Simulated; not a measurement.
# Cu2Si2Dy2, r2SCAN: a self-consistent calculation at fixed positions

Program: an electronic-structure code (development build), plane waves with its own PAW datasets. The cell matches entry 1542217 of the Crystallography Open Database, at 0.998 times its volume per atom.

## Input

Lengths are in Å, energies in eV and positions fractional. Keys for the starting density, mixing and convergence are left out.

```yaml
crystal:
  lattice:
    - [4.1427043, 0.0, 0.0]
    - [-2.07135215, 3.58768584, 0.0]
    - [0.0, 0.0, 7.41010494]
  atoms:
    - { symbol: Cu, position: [0.3333, 0.6667, 0.25], spin: 1.0 }
    - { symbol: Cu, position: [0.6666, 0.3333, 0.75], spin: 1.0 }
    - { symbol: Si, position: [0.3333, 0.6667, 0.75] }
    - { symbol: Si, position: [0.6666, 0.3333, 0.25] }
    - { symbol: Dy, position: [0.0, 0.0, 0.0], spin: 5.0 }
    - { symbol: Dy, position: [0.0, 0.0, 0.5], spin: 5.0 }
kpoints:
  mp_grid: { grid: [5, 5, 3], shift: [0.0, 0.0, 0.5] }
magnetization:
  spin_polarized: true
scf:
  occupations: { method: methfessel_paxton, width: 0.0502 }
hamiltonian:
  pseudopotentials: { kind: paw }
  xc: r2scan
basis:
  ecutwfc: 500
```

## Result

- Free energy: -35781.0476 eV per cell, -5963.5079 eV per atom (its zero depends on the PAW datasets)
- Energy extrapolated to zero smearing: -35781.0478 eV per cell
- Valence electrons: 86
- k-points at the start of the run: 38 (the crystal's symmetry wasn't imposed)
- Spin: collinear
- Total spin moment of the cell: about 10.1 μB

Electrons near each atom are the smooth valence density's integral over a sphere (radii in Å: Cu 1.40, Si 1.40, Dy 1.40). The spheres may overlap, only waves up to 11 Å⁻¹ are summed, and the values aren't ionic charges. The spin moments are the program's own, from other spheres that don't overlap.

| Atom | Electrons | Spin moment, μB |
|---|---|---|
| Cu 1 | 18.83 | 0.02 |
| Cu 2 | 18.83 | 0.02 |
| Si 3 | 3.54 | -0.02 |
| Si 4 | 3.54 | -0.02 |
| Dy 5 | 17.79 | 4.96 |
| Dy 6 | 17.79 | 4.93 |

Long-wave Fourier components of the smooth valence density, as its integral over the cell times exp(-iG·r), in electrons:

| h k l | d, Å | Re | Im |
|---|---|---|---|
| 0 0 2 | 3.705 | -6.68 | 0.00 |
| 1 0 0 | 3.588 | 10.7 | -0.01 |
| 1 -1 0 | 3.588 | 10.7 | -0.01 |
| 0 1 0 | 3.588 | 10.7 | 0.00 |
| 1 0 1 | 3.229 | -23.7 | -0.01 |
| 1 0 -1 | 3.229 | 23.7 | 0.01 |
| 1 -1 1 | 3.229 | 23.7 | 0.01 |
| 1 -1 -1 | 3.229 | -23.7 | -0.01 |
| 0 1 1 | 3.229 | 23.7 | 0.00 |
| 0 1 -1 | 3.229 | -23.7 | 0.00 |
| 1 0 2 | 2.577 | 36.3 | 0.00 |
| 1 0 -2 | 2.577 | 36.3 | 0.00 |
| 1 -1 2 | 2.577 | 36.3 | 0.00 |
| 1 -1 -2 | 2.577 | 36.3 | 0.00 |

This state isn't known to be the ground state. An open f shell has many self-consistent states, and a run often ends in a higher one.
